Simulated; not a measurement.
# Cs4Sn2P4, a composed functional: a self-consistent calculation at fixed positions

Program: an electronic-structure code (development build), plane waves with its own PAW datasets. The cell is a known structure type with other elements put in, then strained and with its atoms displaced. It was generated, and needn't be a real material.

## Input

Lengths are in Å, energies in eV and positions fractional. Keys for the starting density, mixing and convergence are left out.

```yaml
crystal:
  lattice:
    - [-0.009425, 0.015441, 6.754577]
    - [7.109211, -3.762725, 3.358768]
    - [7.164396, 3.849458, -3.378635]
  atoms:
    - { symbol: Cs, position: [0.333487, 0.023383, 0.675333] }
    - { symbol: Cs, position: [0.624918, 0.986826, 0.308761] }
    - { symbol: Cs, position: [0.157718, 0.682395, 0.011602] }
    - { symbol: Cs, position: [0.871057, 0.289638, 0.005989] }
    - { symbol: Sn, position: [0.231145, 0.51506, 0.491121] }
    - { symbol: Sn, position: [0.759635, 0.476316, 0.491852] }
    - { symbol: P, position: [0.320886, 0.755999, 0.425739] }
    - { symbol: P, position: [0.651308, 0.208784, 0.576377] }
    - { symbol: P, position: [0.103399, 0.430996, 0.749758] }
    - { symbol: P, position: [0.866833, 0.572486, 0.24078] }
kpoints:
  mp_grid: { grid: [2, 2, 2], shift: [0, 0, 0] }
magnetization:
  spin_polarized: false
scf:
  occupations: { method: fermi_dirac }
hamiltonian:
  pseudopotentials: { kind: paw }
  xc:
    exchange: pbe
    correlation: pbe
    exx: { coeff: 0.271, omega: 0.332 }
basis:
  ecutwfc: 420
```

## Result

The hybrid ran on the mesh above. Its free energy and density were then corrected to a 4×3×3 mesh, by adding the change that a PBE run showed between the two meshes.

- Free energy: -37789.2589 eV per cell, -3778.9259 eV per atom (its zero depends on the PAW datasets)
- Valence electrons: 84
- k-points at the start of the run: 8
- Spin: not polarised

Electrons near each atom are the smooth valence density's integral over a sphere (radii in Å: Cs 1.40, Sn 1.40, P 1.39). The spheres may overlap, only waves up to 11 Å⁻¹ are summed, and the values aren't ionic charges.

| Atom | Electrons |
|---|---|
| Cs 1 | 6.70 |
| Cs 2 | 6.70 |
| Cs 3 | 6.70 |
| Cs 4 | 6.69 |
| Sn 5 | 12.48 |
| Sn 6 | 12.37 |
| P 7 | 4.50 |
| P 8 | 4.36 |
| P 9 | 4.54 |
| P 10 | 4.59 |

Long-wave Fourier components of the smooth valence density, as its integral over the cell times exp(-iG·r), in electrons:

| h k l | d, Å | Re | Im |
|---|---|---|---|
| 0 1 1 | 7.136 | 22.2 | 2.12 |
| 0 0 1 | 6.761 | -23.6 | -2.27 |
| 0 1 0 | 6.693 | -21.5 | -1.29 |
| 1 0 -1 | 6.112 | 1.65 | -0.46 |
| 1 1 0 | 6.099 | -2.96 | -0.27 |
| 1 0 0 | 5.068 | 3.86 | -1.34 |
| 1 1 -1 | 5.045 | -0.04 | -0.39 |
| 1 1 1 | 4.144 | 5.75 | -0.41 |
| 1 0 -2 | 4.139 | 6.70 | -0.49 |
| 1 -1 -1 | 4.121 | -0.61 | 0.64 |
| 1 2 0 | 4.100 | -9.32 | 0.33 |
| 0 1 2 | 4.059 | -28.1 | -3.21 |
| 0 2 1 | 4.015 | -26.9 | -1.74 |
| 1 -1 -2 | 3.895 | -2.56 | 1.70 |

This state isn't known to be the ground state.
